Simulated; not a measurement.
# Pt2FeF6Na, BLYP: a self-consistent calculation at fixed positions

Program: an electronic-structure code (development build), plane waves with its own PAW datasets. The cell is a known structure type with other elements put in, then strained and with its atoms displaced. It was generated, and needn't be a real material.

## Input

Lengths are in Å, energies in eV and positions fractional. Keys for the starting density, mixing and convergence are left out.

```yaml
crystal:
  lattice:
    - [0.156494, 3.744642, 3.711698]
    - [3.860701, 0.044653, 3.82354]
    - [3.894817, 3.890599, 0.010537]
  atoms:
    - { symbol: Pt, position: [0.206352, 0.326553, 0.259293] }
    - { symbol: Pt, position: [0.739505, 0.732992, 0.76915] }
    - { symbol: Fe, position: [0.98159, 0.020839, 0.006214] }
    - { symbol: F, position: [0.765992, 0.235026, 0.229495] }
    - { symbol: F, position: [0.259241, 0.786955, 0.185347] }
    - { symbol: F, position: [0.256799, 0.781747, 0.757559] }
    - { symbol: F, position: [0.767942, 0.206469, 0.772022] }
    - { symbol: F, position: [0.179015, 0.256383, 0.779195] }
    - { symbol: F, position: [0.732966, 0.819143, 0.226007] }
    - { symbol: Na, position: [0.47383, 0.488776, 0.521552] }
kpoints:
  mp_grid: { grid: [4, 4, 4], shift: [0.5, 0.5, 0.5] }
magnetization:
  spin_polarized: false
scf:
  occupations: { method: fermi_dirac }
  lower_state_search: "off"
hamiltonian:
  pseudopotentials: { kind: paw }
  xc: blyp
total_charge: -2
basis:
  ecutwfc: 420
```

## Result

- Free energy: -35907.3810 eV per cell, -3590.7381 eV per atom (its zero depends on the PAW datasets)
- Energy extrapolated to zero smearing: -35907.2197 eV per cell
- Valence electrons: 105
- k-points at the start of the run: 32
- Spin: not polarised

Electrons near each atom are the smooth valence density's integral over a sphere (radii in Å: Pt 1.40, Fe 1.40, F 0.96, Na 1.40). The spheres may overlap, only waves up to 11 Å⁻¹ are summed, and the values aren't ionic charges.

| Atom | Electrons |
|---|---|
| Pt 1 | 16.96 |
| Pt 2 | 16.97 |
| Fe 3 | 20.11 |
| F 4 | 6.89 |
| F 5 | 6.85 |
| F 6 | 6.80 |
| F 7 | 6.86 |
| F 8 | 6.93 |
| F 9 | 6.86 |
| Na 10 | 9.14 |

Long-wave Fourier components of the smooth valence density, as its integral over the cell times exp(-iG·r), in electrons:

| h k l | d, Å | Re | Im |
|---|---|---|---|
| 1 1 1 | 4.450 | 15.9 | -2.02 |
| 0 0 1 | 4.434 | 13.2 | 0.88 |
| 0 1 0 | 4.383 | 4.94 | -1.35 |
| 1 0 0 | 4.212 | 11.2 | 1.32 |
| 0 1 1 | 3.794 | 7.11 | 3.23 |
| 1 0 1 | 3.791 | 6.08 | 1.23 |
| 1 1 0 | 3.760 | 6.27 | -0.69 |
| 1 1 2 | 2.752 | 27.6 | -6.62 |
| 1 2 1 | 2.716 | 25.2 | -1.89 |
| 0 1 -1 | 2.708 | 27.7 | 0.60 |
| 2 1 1 | 2.633 | 26.6 | -0.64 |
| 1 0 -1 | 2.627 | 25.4 | 4.67 |
| 1 -1 0 | 2.616 | 22.2 | 15.5 |
| 1 2 2 | 2.334 | -3.98 | 0.22 |

This state isn't known to be the ground state.
